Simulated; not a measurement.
# Cu2F8Na4, r2SCAN: a self-consistent calculation at fixed positions

Program: an electronic-structure code (development build), plane waves with its own PAW datasets. The cell is strained, with displaced atoms. It was generated, and needn't be a real material.

## Input

Lengths are in Å, energies in eV and positions fractional. Keys for the starting density, mixing and convergence are left out.

```yaml
crystal:
  lattice:
    - [3.234872, -0.035778, 0.048869]
    - [-0.102615, 9.540581, -0.336043]
    - [-0.157545, -0.198407, 5.77947]
  atoms:
    - { symbol: Cu, position: [0.99158, 0.003206, 0.994624] }
    - { symbol: Cu, position: [0.007045, 0.498381, 0.51747] }
    - { symbol: F, position: [0.592738, 0.432309, 0.266449] }
    - { symbol: F, position: [0.447533, 0.951322, 0.22757] }
    - { symbol: F, position: [0.430115, 0.554529, 0.711629] }
    - { symbol: F, position: [0.568927, 0.035295, 0.784709] }
    - { symbol: Na, position: [0.523923, 0.180171, 0.413132] }
    - { symbol: Na, position: [0.516371, 0.681412, 0.066053] }
    - { symbol: Na, position: [0.472957, 0.815078, 0.561283] }
    - { symbol: Na, position: [0.530533, 0.317801, 0.938596] }
    - { symbol: F, position: [0.012981, 0.192173, 0.121573] }
    - { symbol: F, position: [0.00107, 0.694381, 0.368313] }
    - { symbol: F, position: [0.994191, 0.811961, 0.880369] }
    - { symbol: F, position: [0.987486, 0.305011, 0.622288] }
kpoints:
  mp_grid: { grid: [6, 2, 3], shift: [0.5, 0.0, 0.5] }
magnetization:
  spin_polarized: false
scf:
  occupations: { method: cold, width: 0.2637 }
  lower_state_search: "off"
hamiltonian:
  pseudopotentials: { kind: paw }
  xc: r2scan
basis:
  ecutwfc: 500
```

## Result

- Free energy: -25705.0424 eV per cell, -1836.0745 eV per atom (its zero depends on the PAW datasets)
- Energy extrapolated to zero smearing: -25705.0304 eV per cell
- Valence electrons: 130
- k-points at the start of the run: 18
- Spin: not polarised

Electrons near each atom are the smooth valence density's integral over a sphere (radii in Å: Cu 1.40, F 0.96, Na 1.40). The spheres may overlap, only waves up to 11 Å⁻¹ are summed, and the values aren't ionic charges.

| Atom | Electrons |
|---|---|
| Cu 1 | 18.97 |
| Cu 2 | 18.77 |
| F 3 | 6.71 |
| F 4 | 6.71 |
| F 5 | 6.76 |
| F 6 | 6.73 |
| Na 7 | 8.36 |
| Na 8 | 8.32 |
| Na 9 | 8.37 |
| Na 10 | 8.37 |
| F 11 | 6.75 |
| F 12 | 6.73 |
| F 13 | 6.74 |
| F 14 | 6.73 |

Long-wave Fourier components of the smooth valence density, as the integral over the cell of the density times exp(-iG·r), in electrons:

| h k l | d, Å | Re | Im |
|---|---|---|---|
| 0 1 0 | 9.522 | 0.83 | -0.50 |
| 0 0 1 | 5.771 | 0.99 | 0.43 |
| 0 1 -1 | 5.094 | 34.8 | 0.63 |
| 0 1 1 | 4.790 | 30.9 | -2.36 |
| 0 2 0 | 4.761 | 14.0 | 1.29 |
| 0 2 -1 | 3.804 | 6.42 | -4.87 |
| 0 2 1 | 3.553 | -5.70 | 3.54 |
| 1 0 0 | 3.234 | 4.79 | 3.45 |
| 0 3 0 | 3.174 | 2.96 | -0.97 |
| 1 -1 0 | 3.084 | -6.17 | 1.19 |
| 1 1 0 | 3.041 | 4.81 | -0.50 |
| 0 0 2 | 2.885 | 24.9 | -1.79 |
| 0 3 -1 | 2.866 | 42.0 | 0.56 |
| 1 0 -1 | 2.838 | -1.46 | 0.44 |

This state isn't known to be the ground state.
